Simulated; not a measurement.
# N6Th3Li6, a composed functional: a self-consistent calculation at fixed positions

Program: an electronic-structure code (development build), plane waves with its own PAW datasets. The cell is strained, with displaced atoms. It was generated, and needn't be a real material.

## Input

Lengths are in Å, energies in eV and positions fractional. Keys for the starting density, mixing and convergence are left out.

```yaml
crystal:
  lattice:
    - [2.967942, 5.327077, -0.175639]
    - [-3.132946, 5.422342, -0.172212]
    - [-0.002971, -0.174119, 5.650977]
  atoms:
    - { symbol: "N", position: [0.345069, 0.666534, 0.272712] }
    - { symbol: "N", position: [0.986066, 0.339938, 0.268833] }
    - { symbol: "N", position: [0.669644, 0.984923, 0.267872] }
    - { symbol: "N", position: [0.662084, 0.332333, 0.727846] }
    - { symbol: "N", position: [0.015255, 0.667032, 0.737551] }
    - { symbol: "N", position: [0.340191, 0.000954, 0.727666] }
    - { symbol: Th, position: [0.003681, 0.001789, 0.003623] }
    - { symbol: Th, position: [0.339851, 0.334053, 0.023615] }
    - { symbol: Th, position: [0.668555, 0.667024, 0.985752] }
    - { symbol: Li, position: [0.342981, 0.683996, 0.630396] }
    - { symbol: Li, position: [0.965563, 0.350604, 0.634833] }
    - { symbol: Li, position: [0.678196, 0.969263, 0.626944] }
    - { symbol: Li, position: [0.649877, 0.315311, 0.370099] }
    - { symbol: Li, position: [0.041244, 0.647615, 0.364231] }
    - { symbol: Li, position: [0.320602, 0.027254, 0.368807] }
kpoints:
  mp_grid: { grid: [4, 4, 3], shift: [0.0, 0.0, 0.5] }
magnetization:
  spin_polarized: false
scf:
  occupations: { method: fermi_dirac, width: 0.011 }
  lower_state_search: "off"
hamiltonian:
  pseudopotentials: { kind: paw }
  xc: { exchange: r2scan, correlation: pbesol }
total_charge: 2
basis:
  ecutwfc: 500
```

## Result

- Free energy: -43363.7439 eV per cell, -2890.9163 eV per atom (its zero depends on the PAW datasets)
- Energy extrapolated to zero smearing: -43363.7421 eV per cell
- Valence electrons: 82
- k-points at the start of the run: 26
- Spin: not polarised

Electrons near each atom are the smooth valence density's integral over a sphere (radii in Å: N 1.02, Th 1.40, Li 1.40). The spheres may overlap, only waves up to 11 Å⁻¹ are summed, and the values aren't ionic charges.

| Atom | Electrons |
|---|---|
| N 1 | 4.78 |
| N 2 | 4.76 |
| N 3 | 4.78 |
| N 4 | 4.75 |
| N 5 | 4.75 |
| N 6 | 4.75 |
| Th 7 | 8.52 |
| Th 8 | 8.54 |
| Th 9 | 8.55 |
| Li 10 | 3.50 |
| Li 11 | 3.34 |
| Li 12 | 3.42 |
| Li 13 | 3.48 |
| Li 14 | 3.38 |
| Li 15 | 3.43 |

Long-wave Fourier components of the smooth valence density, as its integral over the cell times exp(-iG·r), in electrons:

| h k l | d, Å | Re | Im |
|---|---|---|---|
| 0 0 1 | 5.642 | 11.2 | -0.70 |
| 0 1 0 | 5.374 | -0.23 | 0.50 |
| 1 1 0 | 5.365 | 0.32 | -0.08 |
| 1 0 0 | 5.233 | -0.91 | 0.09 |
| 1 1 -1 | 4.017 | -1.37 | -0.15 |
| 0 1 -1 | 3.950 | 1.52 | -0.13 |
| 1 0 -1 | 3.901 | 1.70 | 0.08 |
| 0 1 1 | 3.836 | -1.61 | 0.25 |
| 1 0 1 | 3.775 | -0.73 | 0.28 |
| 1 1 1 | 3.771 | 1.12 | 0.38 |
| 1 2 0 | 3.128 | -4.87 | -0.54 |
| 1 -1 0 | 3.049 | -4.92 | 0.10 |
| 2 1 0 | 3.044 | -3.08 | -0.53 |
| 0 0 2 | 2.821 | -10.2 | -0.47 |

This state isn't known to be the ground state.
